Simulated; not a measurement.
# PtMo2B2, HSE06 with spin-orbit coupling: a self-consistent calculation at fixed positions

Program: an electronic-structure code (development build), plane waves with its own PAW datasets. The cell is a known structure type with other elements put in, then strained and with its atoms displaced. It was generated, and needn't be a real material.

## Input

Lengths are in Å, energies in eV and positions fractional. Keys for the starting density, mixing and convergence are left out.

```yaml
crystal:
  lattice:
    - [0.027526, 0.005549, 3.288522]
    - [3.717699, -2.345859, 1.67089]
    - [3.699864, 2.360916, -1.609692]
  atoms:
    - { symbol: Pt, position: [0.996549, 0.993181, 0.008332] }
    - { symbol: Mo, position: [0.495699, 0.702159, 0.698435] }
    - { symbol: Mo, position: [0.534664, 0.287973, 0.311372] }
    - { symbol: B, position: [0.785198, 0.701134, 0.285796] }
    - { symbol: B, position: [0.203098, 0.292573, 0.691435] }
kpoints:
  mp_grid: { grid: [4, 3, 3], shift: [0, 0, 0] }
magnetization:
  noncollinear: true
  spin_orbit: true
scf:
  occupations: { method: fermi_dirac }
hamiltonian:
  pseudopotentials: { kind: paw_fr }
  xc: hse06
basis:
  ecutwfc: 420
```

## Result

The hybrid ran on the mesh above. Its free energy and density were then corrected to a 7×5×5 mesh, by adding the change that a PBE run showed between the two meshes.

- Free energy: -22764.5370 eV per cell, -4552.9074 eV per atom (its zero depends on the PAW datasets)
- Valence electrons: 52
- k-points at the start of the run: 19
- Spin: spinor wavefunctions, with every site's spin moment under 0.01 μB

Electrons near each atom are the smooth valence density's integral over a sphere (radii in Å: Pt 1.40, Mo 1.40, B 1.15). The spheres may overlap, only waves up to 11 Å⁻¹ are summed, and the values aren't ionic charges.

| Atom | Electrons |
|---|---|
| Pt 1 | 17.73 |
| Mo 2 | 12.74 |
| Mo 3 | 12.79 |
| B 4 | 3.18 |
| B 5 | 3.11 |

Long-wave Fourier components of the smooth valence density, as its integral over the cell times exp(-iG·r), in electrons:

| h k l | d, Å | Re | Im |
|---|---|---|---|
| 0 0 1 | 3.985 | 5.38 | -0.57 |
| 0 1 0 | 3.970 | 7.02 | 0.39 |
| 0 1 1 | 3.708 | 1.23 | 0.21 |
| 1 1 0 | 3.025 | 14.1 | 0.17 |
| 1 0 -1 | 2.988 | 11.6 | 0.67 |
| 1 0 0 | 2.701 | -3.07 | 1.54 |
| 1 1 -1 | 2.692 | -3.10 | 1.60 |
| 0 1 -1 | 2.356 | 18.0 | 1.57 |
| 1 1 1 | 2.200 | 15.1 | -0.56 |
| 0 1 2 | 2.193 | 15.3 | -0.80 |
| 1 2 0 | 2.191 | 15.6 | 0.56 |
| 0 2 1 | 2.186 | 14.8 | 0.44 |
| 1 0 -2 | 2.167 | 15.8 | 0.60 |
| 1 -1 -1 | 2.167 | 16.1 | -0.60 |

This state isn't known to be the ground state.
